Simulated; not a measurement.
# ClLuO4Bi2, r2SCAN: a self-consistent calculation at fixed positions

Program: an electronic-structure code (development build), plane waves with its own PAW datasets. The cell is strained, with displaced atoms. It was generated, and needn't be a real material.

## Input

Lengths are in Å, energies in eV and positions fractional. Keys for the starting density, mixing and convergence are left out.

```yaml
crystal:
  lattice:
    - [3.896668, -0.024256, 0.004933]
    - [-0.024256, 3.812967, -0.055428]
    - [0.011427, -0.128392, 9.074702]
  atoms:
    - { symbol: Cl, position: [0.991014, 0.980609, 0.494962] }
    - { symbol: Lu, position: [0.999814, 0.005241, 0.0169] }
    - { symbol: O, position: [0.478533, 0.021879, 0.839976] }
    - { symbol: O, position: [0.001746, 0.520349, 0.847731] }
    - { symbol: O, position: [0.502337, 0.996824, 0.150918] }
    - { symbol: O, position: [0.977353, 0.486892, 0.148451] }
    - { symbol: Bi, position: [0.487514, 0.497917, 0.712753] }
    - { symbol: Bi, position: [0.492785, 0.488397, 0.277589] }
kpoints:
  mp_grid: { grid: [5, 5, 2], shift: [0.5, 0.0, 0.0] }
magnetization:
  spin_polarized: false
scf:
  occupations: { method: fermi_dirac }
  lower_state_search: "off"
hamiltonian:
  pseudopotentials: { kind: paw }
  xc: r2scan
basis:
  ecutwfc: 500
```

## Result

- Free energy: -42930.3720 eV per cell, -5366.2965 eV per atom (its zero depends on the PAW datasets)
- Energy extrapolated to zero smearing: -42930.3719 eV per cell
- Valence electrons: 86
- k-points at the start of the run: 26
- Spin: not polarised

Electrons near each atom are the smooth valence density's integral over a sphere (radii in Å: Cl 1.28, Lu 1.40, O 0.95, Bi 1.40). The spheres may overlap, only waves up to 11 Å⁻¹ are summed, and the values aren't ionic charges.

| Atom | Electrons |
|---|---|
| Cl 1 | 6.21 |
| Lu 2 | 22.91 |
| O 3 | 5.69 |
| O 4 | 5.67 |
| O 5 | 5.76 |
| O 6 | 5.76 |
| Bi 7 | 12.67 |
| Bi 8 | 12.69 |

Long-wave Fourier components of the smooth valence density, as its integral over the cell times exp(-iG·r), in electrons:

| h k l | d, Å | Re | Im |
|---|---|---|---|
| 0 0 1 | 9.072 | 24.9 | -2.51 |
| 0 0 2 | 4.536 | -1.79 | -5.44 |
| 1 0 0 | 3.896 | 4.77 | -0.86 |
| 0 1 0 | 3.812 | 4.74 | -1.25 |
| 1 0 1 | 3.583 | 20.0 | -1.93 |
| 1 0 -1 | 3.577 | 16.9 | 2.12 |
| 0 1 -1 | 3.550 | 18.7 | 0.77 |
| 0 1 1 | 3.479 | 17.0 | -3.13 |
| 0 0 3 | 3.024 | 4.29 | -6.00 |
| 0 1 -2 | 2.960 | 33.9 | 3.25 |
| 1 0 2 | 2.959 | 35.9 | -1.14 |
| 1 0 -2 | 2.952 | 33.6 | 3.44 |
| 0 1 2 | 2.878 | 32.6 | -2.01 |
| 1 -1 0 | 2.742 | 16.6 | -1.13 |

This state isn't known to be the ground state.
